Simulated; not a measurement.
# B2H8, a composed functional: a self-consistent calculation at fixed positions

Program: an electronic-structure code (development build), plane waves with its own PAW datasets. The cell is a known structure type with other elements put in, then strained and with its atoms displaced. It was generated, and needn't be a real material.

## Input

Lengths are in Å, energies in eV and positions fractional. Keys for the starting density, mixing and convergence are left out.

```yaml
crystal:
  lattice:
    - [-0.028882, 3.722705, 0.020855]
    - [3.685699, -1.889534, -0.0433]
    - [-0.084605, 1.827298, -6.2533]
  atoms:
    - { symbol: B, position: [0.951364, 0.798044, 0.737253] }
    - { symbol: B, position: [0.056301, 0.262846, 0.245175] }
    - { symbol: H, position: [0.970774, 0.447309, 0.787137] }
    - { symbol: H, position: [0.316832, 0.065755, 0.698026] }
    - { symbol: H, position: [0.033543, 0.553261, 0.193851] }
    - { symbol: H, position: [0.687439, 0.932392, 0.297834] }
    - { symbol: H, position: [0.785173, 0.682369, 0.577244] }
    - { symbol: H, position: [0.71561, 0.853572, 0.916221] }
    - { symbol: H, position: [0.219253, 0.346855, 0.427845] }
    - { symbol: H, position: [0.346593, 0.150966, 0.078549] }
kpoints:
  mp_grid: { grid: [6, 5, 3], shift: [0.0, 0.0, 0.0] }
magnetization:
  spin_polarized: false
scf:
  occupations: { method: fermi_dirac, width: 0.067 }
  lower_state_search: "off"
hamiltonian:
  pseudopotentials: { kind: paw }
  xc: { exchange: r2scan, correlation: pbe }
basis:
  ecutwfc: 500
```

## Result

- Free energy: -434.3230 eV per cell, -43.4323 eV per atom (its zero depends on the PAW datasets)
- Energy extrapolated to zero smearing: -434.2883 eV per cell
- Valence electrons: 14
- k-points at the start of the run: 46
- Spin: not polarised

Electrons near each atom are the smooth valence density's integral over a sphere (radii in Å: B 1.15, H 0.66). The spheres may overlap, only waves up to 11 Å⁻¹ are summed, and the values aren't ionic charges.

| Atom | Electrons |
|---|---|
| B 1 | 2.95 |
| B 2 | 2.73 |
| H 3 | 0.50 |
| H 4 | 0.72 |
| H 5 | 0.67 |
| H 6 | 0.61 |
| H 7 | 0.70 |
| H 8 | 0.66 |
| H 9 | 0.60 |
| H 10 | 0.55 |

Long-wave Fourier components of the smooth valence density, as its integral over the cell times exp(-iG·r), in electrons:

| h k l | d, Å | Re | Im |
|---|---|---|---|
| 0 0 1 | 6.264 | -0.22 | 0.07 |
| 0 1 0 | 3.671 | 0.55 | 0.11 |
| 1 -1 0 | 3.235 | 1.69 | 0.07 |
| 1 -1 1 | 3.221 | 2.92 | 0.73 |
| 1 0 0 | 3.199 | 3.28 | 0.01 |
| 1 0 1 | 3.182 | -1.40 | 0.06 |
| 0 1 -1 | 3.171 | 3.35 | -0.88 |
| 0 1 1 | 3.164 | -2.53 | 0.52 |
| 0 0 2 | 3.132 | -3.47 | -0.53 |
| 1 -1 -1 | 2.620 | -3.24 | -0.55 |
| 1 0 -1 | 2.603 | 0.62 | 0.08 |
| 1 -1 2 | 2.598 | -1.44 | 0.07 |
| 1 0 2 | 2.575 | -2.98 | -0.09 |
| 0 1 -2 | 2.385 | -0.27 | -0.07 |

This state isn't known to be the ground state.
